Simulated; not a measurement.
# BiTa, PBE: a self-consistent calculation at fixed positions

Program: an electronic-structure code (development build), plane waves with its own PAW datasets. The cell is a known structure type with other elements put in, at an estimated volume. It was generated, and needn't be a real material.

## Input

Lengths are in Å, energies in eV and positions fractional. Keys for the starting density, mixing and convergence are left out.

```yaml
crystal:
  lattice:
    - [0.0, 3.013866, 3.013866]
    - [3.013866, 0.0, 3.013866]
    - [3.013866, 3.013866, 0.0]
  atoms:
    - { symbol: Bi, position: [0.0, 0.0, 0.0] }
    - { symbol: Ta, position: [0.5, 0.5, 0.5] }
kpoints:
  mp_grid: { grid: [5, 5, 5], shift: [0.0, 0.0, 0.0] }
magnetization:
  spin_polarized: false
scf:
  occupations: { method: cold, width: 0.0411 }
  lower_state_search: "off"
hamiltonian:
  pseudopotentials: { kind: paw }
  xc: pbe
basis:
  ecutwfc: 420
```

## Result

- Free energy: -22326.3943 eV per cell, -11163.1971 eV per atom (its zero depends on the PAW datasets)
- Energy extrapolated to zero smearing: -22326.3933 eV per cell
- Valence electrons: 28
- k-points at the start of the run: 10
- Spin: not polarised

Electrons near each atom are the smooth valence density's integral over a sphere (radii in Å: Bi 1.40, Ta 1.40). The spheres may overlap, only waves up to 11 Å⁻¹ are summed, and the values aren't ionic charges.

| Atom | Electrons |
|---|---|
| Bi 1 | 13.00 |
| Ta 2 | 10.88 |

Long-wave Fourier components of the smooth valence density, as its integral over the cell times exp(-iG·r), in electrons:

| h k l | d, Å | Re | Im |
|---|---|---|---|
| 1 1 1 | 3.480 | 1.56 | 0.00 |
| 0 0 1 | 3.480 | 1.56 | 0.00 |
| 0 1 0 | 3.480 | 1.56 | 0.00 |
| 1 0 0 | 3.480 | 1.56 | 0.00 |
| 0 1 1 | 3.014 | 14.4 | 0.00 |
| 1 0 1 | 3.014 | 14.4 | 0.00 |
| 1 1 0 | 3.014 | 14.4 | 0.00 |
| 1 1 2 | 2.131 | 8.82 | 0.00 |
| 1 -1 0 | 2.131 | 8.82 | 0.00 |
| 0 1 -1 | 2.131 | 8.82 | 0.00 |
| 1 0 -1 | 2.131 | 8.82 | 0.00 |
| 1 2 1 | 2.131 | 8.82 | 0.00 |
| 2 1 1 | 2.131 | 8.82 | 0.00 |
| 1 -1 1 | 1.817 | 0.71 | 0.00 |

This state isn't known to be the ground state.
